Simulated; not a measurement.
# Pd2TlSi2, a composed functional: a self-consistent calculation at fixed positions

Program: an electronic-structure code (development build), plane waves with its own PAW datasets. The cell is a known structure type with other elements put in, then strained and with its atoms displaced. It was generated, and needn't be a real material.

## Input

Lengths are in Å, energies in eV and positions fractional. Keys for the starting density, mixing and convergence are left out.

```yaml
crystal:
  lattice:
    - [-0.06991, 4.129718, -0.055058]
    - [4.136328, -0.06991, -0.082815]
    - [2.132636, 2.096006, -5.0405]
  atoms:
    - { symbol: Pd, position: [0.796249, 0.249232, 0.462653] }
    - { symbol: Pd, position: [0.270208, 0.777795, 0.476781] }
    - { symbol: Tl, position: [0.945852, 0.008123, 0.040392] }
    - { symbol: Si, position: [0.355592, 0.394452, 0.250263] }
    - { symbol: Si, position: [0.641717, 0.67448, 0.735698] }
kpoints:
  mp_grid: { grid: [5, 5, 4], shift: [0.0, 0.5, 0.0] }
magnetization:
  spin_polarized: false
scf:
  occupations: { method: fermi_dirac }
  lower_state_search: "off"
hamiltonian:
  pseudopotentials: { kind: paw }
  xc: { exchange: { pbe: 0.64, b88: 0.36 }, correlation: pbesol }
basis:
  ecutwfc: 420
```

## Result

- Free energy: -26729.7435 eV per cell, -5345.9487 eV per atom (its zero depends on the PAW datasets)
- Energy extrapolated to zero smearing: -26729.7096 eV per cell
- Valence electrons: 57
- k-points at the start of the run: 51
- Spin: not polarised

Electrons near each atom are the smooth valence density's integral over a sphere (radii in Å: Pd 1.40, Tl 1.40, Si 1.40). The spheres may overlap, only waves up to 11 Å⁻¹ are summed, and the values aren't ionic charges.

| Atom | Electrons |
|---|---|
| Pd 1 | 17.79 |
| Pd 2 | 17.67 |
| Tl 3 | 11.36 |
| Si 4 | 4.01 |
| Si 5 | 3.62 |

Long-wave Fourier components of the smooth valence density, as its integral over the cell times exp(-iG·r), in electrons:

| h k l | d, Å | Re | Im |
|---|---|---|---|
| 0 0 1 | 4.967 | -20.3 | -8.26 |
| 0 1 1 | 3.871 | 1.91 | -2.51 |
| 1 0 1 | 3.849 | 4.82 | 0.64 |
| 1 0 0 | 3.774 | 8.03 | 2.31 |
| 0 1 0 | 3.761 | 8.73 | -0.18 |
| 1 -1 0 | 2.972 | -14.2 | 5.94 |
| 1 1 1 | 2.871 | -13.9 | 2.25 |
| 0 1 2 | 2.637 | 9.53 | -2.16 |
| 1 0 2 | 2.618 | 6.57 | -0.86 |
| 1 -1 -1 | 2.561 | 23.2 | -2.75 |
| 1 0 -1 | 2.549 | 3.26 | 4.11 |
| 1 -1 1 | 2.540 | 25.3 | 2.02 |
| 1 1 2 | 2.538 | 25.5 | 0.50 |
| 0 1 -1 | 2.534 | 5.45 | 1.12 |

This state isn't known to be the ground state.
